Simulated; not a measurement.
# PdSbCl6Cs2, r2SCAN: a self-consistent calculation at fixed positions

Program: an electronic-structure code (development build), plane waves with its own PAW datasets. The cell is a known structure type with other elements put in, then strained and with its atoms displaced. It was generated, and needn't be a real material.

## Input

Lengths are in Å, energies in eV and positions fractional. Keys for the starting density, mixing and convergence are left out.

```yaml
crystal:
  lattice:
    - [-0.002338, 7.356215, -0.009698]
    - [7.379391, -0.002338, 0.014182]
    - [3.678151, 3.684033, -5.362501]
  atoms:
    - { symbol: Pd, position: [0.996982, 0.992397, 0.009337] }
    - { symbol: Sb, position: [0.56543, 0.458197, 0.976128] }
    - { symbol: Cl, position: [0.310055, 0.296755, 0.427514] }
    - { symbol: Cl, position: [0.692411, 0.591018, 0.635253] }
    - { symbol: Cs, position: [0.756331, 0.227877, 0.507237] }
    - { symbol: Cs, position: [0.314815, 0.807265, 0.427216] }
    - { symbol: Cl, position: [0.309636, 0.256129, 0.936983] }
    - { symbol: Cl, position: [0.178031, 0.775122, 0.025021] }
    - { symbol: Cl, position: [0.812796, 0.803109, 0.980069] }
    - { symbol: Cl, position: [0.806128, 0.242708, 0.928468] }
kpoints:
  mp_grid: { grid: [3, 3, 4], shift: [0.5, 0.0, 0.5] }
magnetization:
  spin_polarized: false
scf:
  occupations: { method: fermi_dirac }
  lower_state_search: "off"
hamiltonian:
  pseudopotentials: { kind: paw }
  xc: r2scan
basis:
  ecutwfc: 500
```

## Result

- Free energy: -31364.5070 eV per cell, -3136.4507 eV per atom (its zero depends on the PAW datasets)
- Energy extrapolated to zero smearing: -31364.4602 eV per cell
- Valence electrons: 93
- k-points at the start of the run: 18
- Spin: not polarised

Electrons near each atom are the smooth valence density's integral over a sphere (radii in Å: Pd 1.40, Sb 1.40, Cl 1.28, Cs 1.40). The spheres may overlap, only waves up to 11 Å⁻¹ are summed, and the values aren't ionic charges.

| Atom | Electrons |
|---|---|
| Pd 1 | 17.77 |
| Sb 2 | 13.79 |
| Cl 3 | 6.28 |
| Cl 4 | 6.84 |
| Cs 5 | 6.69 |
| Cs 6 | 6.68 |
| Cl 7 | 6.26 |
| Cl 8 | 6.45 |
| Cl 9 | 6.43 |
| Cl 10 | 6.38 |

Long-wave Fourier components of the smooth valence density, as its integral over the cell times exp(-iG·r), in electrons:

| h k l | d, Å | Re | Im |
|---|---|---|---|
| 0 1 0 | 6.091 | 3.15 | -5.73 |
| 1 0 1 | 6.075 | 2.46 | 3.44 |
| 0 1 1 | 6.069 | 12.3 | -4.21 |
| 1 0 0 | 6.060 | 2.48 | 5.89 |
| 0 0 1 | 5.365 | 28.8 | 4.62 |
| 1 -1 0 | 5.211 | 24.3 | -13.7 |
| 1 1 1 | 5.208 | 27.0 | 7.97 |
| 1 -1 1 | 3.747 | 26.2 | -4.42 |
| 1 1 0 | 3.738 | 27.4 | 0.06 |
| 1 1 2 | 3.735 | 23.3 | 4.66 |
| 1 -1 -1 | 3.729 | 21.5 | -11.9 |
| 0 2 1 | 3.690 | 19.8 | 10.9 |
| 2 0 1 | 3.678 | 22.7 | -8.18 |
| 0 1 -1 | 3.223 | 4.70 | 5.57 |

This state isn't known to be the ground state.
